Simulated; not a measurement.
# Cs4In6, PBE: a self-consistent calculation at fixed positions

Program: an electronic-structure code (development build), plane waves with its own PAW datasets. The cell matches entry 1525490 of the Crystallography Open Database, at 1.016 times its volume per atom.

## Input

Lengths are in Å, energies in eV and positions fractional. Keys for the starting density, mixing and convergence are left out.

```yaml
crystal:
  lattice:
    - [0.0, 6.947575, 0.0]
    - [6.947575, 0.0, 0.0]
    - [3.473788, 3.473788, -8.300894]
  atoms:
    - { symbol: Cs, position: [0.25, 0.75, 0.5] }
    - { symbol: In, position: [0.9941, 0.2891, 0.0118] }
    - { symbol: In, position: [0.7109, 0.0059, 0.9882] }
    - { symbol: In, position: [0.9941, 0.6991, 0.0118] }
    - { symbol: In, position: [0.3009, 0.0059, 0.9882] }
    - { symbol: In, position: [0.1398, 0.1398, 0.7204] }
    - { symbol: In, position: [0.8602, 0.8602, 0.2796] }
    - { symbol: Cs, position: [0.388, 0.388, 0.224] }
    - { symbol: Cs, position: [0.612, 0.612, 0.776] }
    - { symbol: Cs, position: [0.75, 0.25, 0.5] }
kpoints:
  mp_grid: { grid: [3, 3, 2], shift: [0.5, 0.5, 0.0] }
magnetization:
  spin_polarized: false
scf:
  occupations: { method: fermi_dirac }
  lower_state_search: "off"
hamiltonian:
  pseudopotentials: { kind: paw }
  xc: pbe
basis:
  ecutwfc: 420
```

## Result

- Free energy: -56271.6976 eV per cell, -5627.1698 eV per atom (its zero depends on the PAW datasets)
- Energy extrapolated to zero smearing: -56271.6795 eV per cell
- Valence electrons: 114
- k-points at the start of the run: 8
- Spin: not polarised

Electrons near each atom are the smooth valence density's integral over a sphere (radii in Å: Cs 1.40, In 1.40). The spheres may overlap, only waves up to 11 Å⁻¹ are summed, and the values aren't ionic charges.

| Atom | Electrons |
|---|---|
| Cs 1 | 6.68 |
| In 2 | 11.49 |
| In 3 | 11.49 |
| In 4 | 11.49 |
| In 5 | 11.49 |
| In 6 | 11.43 |
| In 7 | 11.43 |
| Cs 8 | 6.69 |
| Cs 9 | 6.69 |
| Cs 10 | 6.69 |

Long-wave Fourier components of the smooth valence density, as the integral over the cell of the density times exp(-iG·r), in electrons:

| h k l | d, Å | Re | Im |
|---|---|---|---|
| 0 0 1 | 8.301 | 30.8 | 0.00 |
| 0 1 0 | 6.409 | 20.6 | -1.09 |
| 1 0 0 | 6.409 | 20.6 | 1.09 |
| 0 1 1 | 6.409 | 20.6 | 1.09 |
| 1 0 1 | 6.409 | 20.6 | -1.09 |
| 1 1 1 | 4.913 | 9.16 | 0.00 |
| 1 -1 0 | 4.913 | 9.17 | 0.00 |
| 0 1 2 | 4.329 | 1.87 | 2.77 |
| 1 0 2 | 4.329 | 1.87 | -2.77 |
| 0 1 -1 | 4.329 | 1.87 | -2.77 |
| 1 0 -1 | 4.329 | 1.87 | 2.77 |
| 1 1 0 | 4.228 | -3.07 | 0.00 |
| 1 1 2 | 4.228 | -3.06 | 0.00 |
| 1 -1 1 | 4.228 | -3.07 | 0.00 |

This state isn't known to be the ground state.
